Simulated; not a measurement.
# Fe4O6Rh2As, PBEsol: a self-consistent calculation at fixed positions

Program: an electronic-structure code (development build), plane waves with its own PAW datasets. The cell is a stack of two films. It was generated, and needn't be a real material.

## Input

Lengths are in Å, energies in eV and positions fractional. Keys for the starting density, mixing and convergence are left out.

```yaml
crystal:
  lattice:
    - [4.610144, 0.011128, 0.006999]
    - [2.314709, 4.024383, 0.007284]
    - [0.013314, 0.008312, 8.775528]
  atoms:
    - { symbol: Fe, position: [0.873411, 0.882284, 0.260585] }
    - { symbol: Fe, position: [0.553329, 0.539866, 0.501929] }
    - { symbol: Fe, position: [0.19506, 0.201806, 0.184976] }
    - { symbol: Fe, position: [0.175518, 0.212745, 0.598698] }
    - { symbol: O, position: [0.111775, 0.596796, 0.064096] }
    - { symbol: O, position: [0.881892, 0.158773, 0.060686] }
    - { symbol: O, position: [0.551432, 0.878577, 0.068834] }
    - { symbol: O, position: [0.84841, 0.517128, 0.391335] }
    - { symbol: O, position: [0.196709, 0.915527, 0.386332] }
    - { symbol: O, position: [0.47777, 0.198961, 0.391501] }
    - { symbol: Rh, position: [0.232299, 0.817692, 0.741881] }
    - { symbol: Rh, position: [0.808763, 0.508368, 0.885205] }
    - { symbol: As, position: [0.168122, 0.81653, 0.968151] }
kpoints:
  mp_grid: { grid: [5, 5, 2], shift: [0.5, 0.5, 0.5] }
magnetization:
  spin_polarized: false
scf:
  occupations: { method: fermi_dirac }
  lower_state_search: "off"
hamiltonian:
  pseudopotentials: { kind: paw }
  xc: pbesol
basis:
  ecutwfc: 420
```

## Result

- Free energy: -38632.0713 eV per cell, -2971.6978 eV per atom (its zero depends on the PAW datasets)
- Energy extrapolated to zero smearing: -38631.7492 eV per cell
- Valence electrons: 149
- k-points at the start of the run: 25
- Spin: not polarised

Electrons near each atom are the smooth valence density's integral over a sphere (radii in Å: Fe 1.40, O 0.95, Rh 1.40, As 1.40). The spheres may overlap, only waves up to 11 Å⁻¹ are summed, and the values aren't ionic charges.

| Atom | Electrons |
|---|---|
| Fe 1 | 15.86 |
| Fe 2 | 16.62 |
| Fe 3 | 16.19 |
| Fe 4 | 15.62 |
| O 5 | 6.23 |
| O 6 | 5.84 |
| O 7 | 5.60 |
| O 8 | 5.66 |
| O 9 | 5.53 |
| O 10 | 5.48 |
| Rh 11 | 16.82 |
| Rh 12 | 16.12 |
| As 13 | 17.60 |

Long-wave Fourier components of the smooth valence density, as its integral over the cell times exp(-iG·r), in electrons:

| h k l | d, Å | Re | Im |
|---|---|---|---|
| 0 0 1 | 8.775 | 4.94 | -8.66 |
| 0 0 2 | 4.388 | 8.03 | -0.18 |
| 0 1 0 | 4.019 | 4.27 | 10.4 |
| 1 1 0 | 4.007 | 6.84 | -26.2 |
| 1 0 0 | 3.991 | 21.0 | -20.6 |
| 0 1 1 | 3.656 | -2.15 | -0.27 |
| 0 1 -1 | 3.651 | 16.0 | 29.2 |
| 1 1 1 | 3.650 | 20.6 | 21.0 |
| 1 1 -1 | 3.640 | -19.8 | -9.70 |
| 1 0 1 | 3.635 | 30.4 | -2.84 |
| 1 0 -1 | 3.630 | 8.84 | 6.56 |
| 0 1 2 | 2.966 | -40.8 | -15.0 |
| 1 1 2 | 2.964 | 8.28 | 1.21 |
| 0 1 -2 | 2.961 | -1.93 | 11.9 |

This state isn't known to be the ground state.
